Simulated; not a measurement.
# HfF6Ba2, a composed functional: a self-consistent calculation at fixed positions

Program: an electronic-structure code (development build), plane waves with its own PAW datasets. The cell is a known structure type with other elements put in, at an estimated volume. It was generated, and needn't be a real material.

## Input

Lengths are in Å, energies in eV and positions fractional. Keys for the starting density, mixing and convergence are left out.

```yaml
crystal:
  lattice:
    - [6.004084, 0.0, 0.0]
    - [-3.002042, 5.199689, 0.0]
    - [0.0, 0.0, 4.71302]
  atoms:
    - { symbol: Hf, position: [0.0, 0.0, 0.0] }
    - { symbol: F, position: [0.167, 0.833, 0.206] }
    - { symbol: F, position: [0.167, 0.334, 0.206] }
    - { symbol: F, position: [0.666, 0.833, 0.206] }
    - { symbol: F, position: [0.833, 0.167, 0.794] }
    - { symbol: F, position: [0.334, 0.167, 0.794] }
    - { symbol: F, position: [0.833, 0.666, 0.794] }
    - { symbol: Ba, position: [0.3333, 0.6667, 0.691] }
    - { symbol: Ba, position: [0.6667, 0.3333, 0.309] }
kpoints:
  mp_grid: { grid: [2, 2, 3], shift: [0, 0, 0] }
magnetization:
  spin_polarized: false
scf:
  occupations: { method: fermi_dirac }
hamiltonian:
  pseudopotentials: { kind: paw }
  xc:
    exchange: pbe
    correlation: pbe
    exx: [{ coeff: 0.238, omega: 0.622 }, { coeff: 0.116 }]
basis:
  ecutwfc: 420
```

## Result

The hybrid ran on the mesh above. Its free energy and density were then corrected to a 4×4×4 mesh, by adding the change that a PBE run showed between the two meshes.

- Free energy: -32487.8302 eV per cell, -3609.7589 eV per atom (its zero depends on the PAW datasets)
- Valence electrons: 88
- k-points at the start of the run: 6
- Spin: not polarised

Electrons near each atom are the smooth valence density's integral over a sphere (radii in Å: Hf 1.40, F 0.96, Ba 1.40). The spheres may overlap, only waves up to 11 Å⁻¹ are summed, and the values aren't ionic charges.

| Atom | Electrons |
|---|---|
| Hf 1 | 24.78 |
| F 2 | 6.79 |
| F 3 | 6.79 |
| F 4 | 6.79 |
| F 5 | 6.79 |
| F 6 | 6.79 |
| F 7 | 6.79 |
| Ba 8 | 7.37 |
| Ba 9 | 7.37 |

Long-wave Fourier components of the smooth valence density, as its integral over the cell times exp(-iG·r), in electrons:

| h k l | d, Å | Re | Im |
|---|---|---|---|
| 1 -1 0 | 5.200 | 22.0 | 0.00 |
| 1 0 0 | 5.200 | 22.0 | 0.00 |
| 0 1 0 | 5.200 | 22.0 | 0.00 |
| 0 0 1 | 4.713 | 27.3 | 0.00 |
| 1 -1 1 | 3.492 | 24.8 | 0.00 |
| 1 -1 -1 | 3.492 | 19.2 | 0.00 |
| 0 1 1 | 3.492 | 24.8 | 0.00 |
| 0 1 -1 | 3.492 | 19.2 | 0.00 |
| 1 0 1 | 3.492 | 19.2 | 0.00 |
| 1 0 -1 | 3.492 | 24.8 | 0.00 |
| 1 -2 0 | 3.002 | 13.3 | 0.00 |
| 2 -1 0 | 3.002 | 13.3 | 0.00 |
| 1 1 0 | 3.002 | 13.3 | 0.00 |
| 2 -2 0 | 2.600 | -1.88 | 0.00 |

This state isn't known to be the ground state.
